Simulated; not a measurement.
# Ni2Si2Yb, a composed functional: a self-consistent calculation at fixed positions

Program: an electronic-structure code (development build), plane waves with its own PAW datasets. The cell is strained, with displaced atoms. It was generated, and needn't be a real material.

## Input

Lengths are in Å, energies in eV and positions fractional. Keys for the starting density, mixing and convergence are left out.

```yaml
crystal:
  lattice:
    - [0.011797, 4.001777, 0.007663]
    - [3.935108, 0.011797, -0.005801]
    - [1.980528, 1.997441, -4.837224]
  atoms:
    - { symbol: Ni, position: [0.675817, 0.249614, 0.53522], spin: 2.0 }
    - { symbol: Ni, position: [0.230381, 0.770892, 0.49846], spin: -2.0 }
    - { symbol: Si, position: [0.376206, 0.320143, 0.256308] }
    - { symbol: Si, position: [0.627132, 0.654916, 0.733262] }
    - { symbol: Yb, position: [0.974249, 0.91914, 0.066851], spin: -1.0 }
kpoints:
  mp_grid: { grid: [3, 3, 2], shift: [0, 0, 0] }
magnetization:
  spin_polarized: true
scf:
  occupations: { method: fermi_dirac }
hamiltonian:
  pseudopotentials: { kind: paw }
  xc: { exchange: pbe, correlation: pbe, exx: { coeff: 0.119 } }
basis:
  ecutwfc: 420
```

## Result

The hybrid ran on the mesh above. Its free energy and density were then corrected to a 5×5×4 mesh, by adding the change that a PBE run showed between the two meshes.

- Free energy: -26745.6769 eV per cell, -5349.1354 eV per atom (its zero depends on the PAW datasets)
- Valence electrons: 68
- k-points at the start of the run: 10
- Spin: collinear
- Total spin moment of the cell: about -0.1 μB

Electrons near each atom are the smooth valence density's integral over a sphere (radii in Å: Ni 1.38, Si 1.40, Yb 1.40). The spheres may overlap, only waves up to 11 Å⁻¹ are summed, and the values aren't ionic charges. The spin moments are the program's own, from other spheres that don't overlap.

| Atom | Electrons | Spin moment, μB |
|---|---|---|
| Ni 1 | 18.07 | -0.03 |
| Ni 2 | 18.12 | -0.02 |
| Si 3 | 3.86 | 0.00 |
| Si 4 | 3.80 | 0.00 |
| Yb 5 | 22.13 | -0.01 |

Long-wave Fourier components of the smooth valence density, as its integral over the cell times exp(-iG·r), in electrons:

| h k l | d, Å | Re | Im |
|---|---|---|---|
| 0 0 1 | 4.838 | -13.6 | -4.94 |
| 1 0 0 | 3.703 | 10.8 | 1.50 |
| 1 0 1 | 3.693 | 17.1 | -4.44 |
| 0 1 1 | 3.649 | 16.8 | 1.06 |
| 0 1 0 | 3.641 | 16.3 | 8.64 |
| 1 1 1 | 2.814 | -9.01 | 0.83 |
| 1 -1 0 | 2.797 | -8.09 | -14.8 |
| 1 0 -1 | 2.516 | 19.5 | 10.7 |
| 1 0 2 | 2.506 | 13.7 | -9.00 |
| 0 1 2 | 2.498 | 10.5 | -3.51 |
| 0 1 -1 | 2.491 | 5.13 | 11.5 |
| 1 1 0 | 2.433 | 33.9 | 14.2 |
| 1 1 2 | 2.432 | 38.4 | -1.94 |
| 1 -1 -1 | 2.427 | 35.5 | 11.7 |

This state isn't known to be the ground state.
